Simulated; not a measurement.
# HgAg2Pb4, a composed functional: a self-consistent calculation at fixed positions

Program: an electronic-structure code (development build), plane waves with its own PAW datasets. The cell is a known structure type with other elements put in, at an estimated volume, with no exact symmetry. It was generated, and needn't be a real material.

## Input

Lengths are in Å, energies in eV and positions fractional. Keys for the starting density, mixing and convergence are left out.

```yaml
crystal:
  lattice:
    - [5.98190787, -0.01637336, -0.05338121]
    - [-0.01637336, 5.90030027, 0.07735963]
    - [-0.05338121, 0.07735963, 5.98408653]
  atoms:
    - { symbol: Hg, position: [0.981006, 0.978101, 0.979238] }
    - { symbol: Ag, position: [0.947254, 0.489065, 0.524705] }
    - { symbol: Ag, position: [0.48463, 0.983733, 0.511457] }
    - { symbol: Pb, position: [0.248909, 0.293381, 0.234353] }
    - { symbol: Pb, position: [0.248435, 0.743228, 0.760521] }
    - { symbol: Pb, position: [0.751713, 0.759011, 0.217693] }
    - { symbol: Pb, position: [0.730887, 0.258096, 0.754322] }
kpoints:
  mp_grid: { grid: [3, 3, 3], shift: [0.5, 0.5, 0.0] }
magnetization:
  spin_polarized: false
scf:
  occupations: { method: fermi_dirac, width: 0.0213 }
  lower_state_search: "off"
hamiltonian:
  pseudopotentials: { kind: paw }
  xc:
    exchange: { pbe: { weight: 1.0, kappa: 1.252, mu: 0.2771 } }
    correlation: lyp
basis:
  ecutwfc: 420
```

## Result

- Free energy: -77193.2167 eV per cell, -11027.6024 eV per atom (its zero depends on the PAW datasets)
- Energy extrapolated to zero smearing: -77193.2126 eV per cell
- Valence electrons: 114
- k-points at the start of the run: 14
- Spin: not polarised

Electrons near each atom are the smooth valence density's integral over a sphere (radii in Å: Hg 1.40, Ag 1.40, Pb 1.40). The spheres may overlap, only waves up to 11 Å⁻¹ are summed, and the values aren't ionic charges.

| Atom | Electrons |
|---|---|
| Hg 1 | 19.09 |
| Ag 2 | 18.42 |
| Ag 3 | 18.30 |
| Pb 4 | 12.00 |
| Pb 5 | 12.23 |
| Pb 6 | 12.27 |
| Pb 7 | 12.33 |

Long-wave Fourier components of the smooth valence density, as its integral over the cell times exp(-iG·r), in electrons:

| h k l | d, Å | Re | Im |
|---|---|---|---|
| 0 0 1 | 5.982 | -11.7 | 6.42 |
| 1 0 0 | 5.981 | 15.4 | 5.89 |
| 0 1 0 | 5.899 | 13.7 | 3.38 |
| 1 0 -1 | 4.268 | 17.3 | -2.87 |
| 0 1 1 | 4.256 | 15.0 | 4.97 |
| 1 -1 0 | 4.211 | -14.8 | -2.34 |
| 1 0 1 | 4.192 | 15.2 | 0.90 |
| 1 1 0 | 4.189 | -13.6 | -0.58 |
| 0 1 -1 | 4.147 | 14.9 | 1.12 |
| 1 -1 -1 | 3.495 | 38.3 | 38.5 |
| 1 1 1 | 3.441 | 39.9 | 44.1 |
| 1 1 -1 | 3.422 | 35.2 | -20.0 |
| 1 -1 1 | 3.394 | 46.4 | -30.6 |
| 0 0 2 | 2.991 | 7.47 | -5.47 |

This state isn't known to be the ground state.
